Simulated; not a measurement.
# Li2Br2P2, PBE: a self-consistent calculation at fixed positions

Program: an electronic-structure code (development build), plane waves with its own PAW datasets. The cell is a known structure type with other elements put in, then strained and with its atoms displaced. It was generated, and needn't be a real material.

## Input

Lengths are in Å, energies in eV and positions fractional. Keys for the starting density, mixing and convergence are left out.

```yaml
crystal:
  lattice:
    - [4.071996, 0.002713, -0.004944]
    - [0.002713, 4.093924, -0.009104]
    - [-0.008161, -0.015027, 6.771914]
  atoms:
    - { symbol: Li, position: [0.21745, 0.229616, 0.205583] }
    - { symbol: Li, position: [0.782623, 0.728055, 0.795799] }
    - { symbol: Br, position: [0.206052, 0.237251, 0.66481] }
    - { symbol: Br, position: [0.751237, 0.715665, 0.34693] }
    - { symbol: P, position: [0.776078, 0.248737, 0.008644] }
    - { symbol: P, position: [0.256021, 0.744154, 0.003376] }
kpoints:
  mp_grid: { grid: [5, 5, 3], shift: [0.0, 0.0, 0.5] }
magnetization:
  spin_polarized: false
scf:
  occupations: { method: fermi_dirac }
  lower_state_search: "off"
hamiltonian:
  pseudopotentials: { kind: paw }
  xc: pbe
basis:
  ecutwfc: 420
```

## Result

- Free energy: -7487.6229 eV per cell, -1247.9372 eV per atom (its zero depends on the PAW datasets)
- Energy extrapolated to zero smearing: -7487.5612 eV per cell
- Valence electrons: 30
- k-points at the start of the run: 38
- Spin: not polarised

Electrons near each atom are the smooth valence density's integral over a sphere (radii in Å: Li 1.40, Br 1.40, P 1.39). The spheres may overlap, only waves up to 11 Å⁻¹ are summed, and the values aren't ionic charges.

| Atom | Electrons |
|---|---|
| Li 1 | 3.01 |
| Li 2 | 2.92 |
| Br 3 | 6.00 |
| Br 4 | 5.99 |
| P 5 | 4.16 |
| P 6 | 4.15 |

Long-wave Fourier components of the smooth valence density, as its integral over the cell times exp(-iG·r), in electrons:

| h k l | d, Å | Re | Im |
|---|---|---|---|
| 0 0 1 | 6.772 | 3.21 | -0.08 |
| 0 1 0 | 4.094 | -0.69 | -0.07 |
| 1 0 0 | 4.072 | 2.47 | 0.11 |
| 0 1 -1 | 3.510 | -1.96 | -0.53 |
| 0 1 1 | 3.497 | 2.39 | 0.19 |
| 1 0 -1 | 3.493 | -2.32 | -1.11 |
| 1 0 1 | 3.486 | 2.32 | 0.45 |
| 0 0 2 | 3.386 | -1.71 | -0.10 |
| 1 1 0 | 2.889 | -5.47 | -2.21 |
| 1 -1 0 | 2.885 | 5.57 | -0.16 |
| 1 1 -1 | 2.662 | 4.09 | 0.50 |
| 1 -1 1 | 2.656 | -3.72 | 0.31 |
| 1 -1 -1 | 2.653 | -3.68 | 0.13 |
| 1 1 1 | 2.653 | 3.22 | 0.13 |

This state isn't known to be the ground state.
